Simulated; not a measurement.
# Li4Mo3, LDA: a self-consistent calculation at fixed positions

Program: an electronic-structure code (development build), plane waves with its own PAW datasets. The cell is a known structure type with other elements put in, at an estimated volume. It was generated, and needn't be a real material.

## Input

Lengths are in Å, energies in eV and positions fractional. Keys for the starting density, mixing and convergence are left out.

```yaml
crystal:
  lattice:
    - [0.0, 3.16418251, 0.0]
    - [5.52420835, 0.0, 0.0]
    - [-2.61219015, 1.58209125, -5.14179633]
  atoms:
    - { symbol: Li, position: [0.866, 0.47, 0.268] }
    - { symbol: Li, position: [0.134, 0.53, 0.732] }
    - { symbol: Mo, position: [0.24, 0.782, 0.52], spin: 2, spin_axis: [-0.39468, -0.91642, -0.06632] }
    - { symbol: Mo, position: [0.76, 0.218, 0.48], spin: 2, spin_axis: [-0.16632, -0.93284, -0.31962] }
    - { symbol: Li, position: [0.379, 0.95, 0.242] }
    - { symbol: Li, position: [0.621, 0.05, 0.758] }
    - { symbol: Mo, position: [0.5, 0.5, 0.0], spin: 2, spin_axis: [-0.09264, 0.4349, 0.8957] }
kpoints:
  mp_grid: { grid: [6, 4, 4], shift: [0.5, 0.0, 0.0] }
magnetization:
  noncollinear: true
  spin_orbit: false
scf:
  occupations: { method: fermi_dirac }
hamiltonian:
  pseudopotentials: { kind: paw }
  xc: lda
basis:
  ecutwfc: 420
```

## Result

- Free energy: -15322.4623 eV per cell, -2188.9232 eV per atom (its zero depends on the PAW datasets)
- Energy extrapolated to zero smearing: -15322.3626 eV per cell
- Valence electrons: 54
- k-points at the start of the run: 96
- Spin: spinor wavefunctions, with every site's spin moment under 0.01 μB

Electrons near each atom are the smooth valence density's integral over a sphere (radii in Å: Li 1.40, Mo 1.40). The spheres may overlap, only waves up to 11 Å⁻¹ are summed, and the values aren't ionic charges.

| Atom | Electrons |
|---|---|
| Li 1 | 4.30 |
| Li 2 | 4.30 |
| Mo 3 | 12.86 |
| Mo 4 | 12.86 |
| Li 5 | 4.34 |
| Li 6 | 4.34 |
| Mo 7 | 12.82 |

Long-wave Fourier components of the smooth valence density, as its integral over the cell times exp(-iG·r), in electrons:

| h k l | d, Å | Re | Im |
|---|---|---|---|
| 0 0 1 | 5.142 | -11.5 | 0.00 |
| 0 1 0 | 4.925 | -6.86 | 0.00 |
| 0 1 -1 | 4.807 | -12.5 | 0.00 |
| 1 0 0 | 3.024 | -7.07 | 0.00 |
| 1 0 1 | 3.024 | -7.07 | 0.00 |
| 0 1 1 | 2.951 | -11.3 | 0.00 |
| 0 1 -2 | 2.875 | -8.06 | 0.00 |
| 0 2 -1 | 2.761 | 16.9 | 0.00 |
| 1 1 0 | 2.745 | 17.3 | 0.00 |
| 1 -1 1 | 2.745 | 17.3 | 0.00 |
| 0 0 2 | 2.571 | 12.2 | 0.00 |
| 0 2 0 | 2.462 | 0.74 | 0.00 |
| 1 1 1 | 2.437 | -11.2 | 0.00 |
| 1 -1 0 | 2.437 | -11.2 | 0.00 |

This state isn't known to be the ground state.
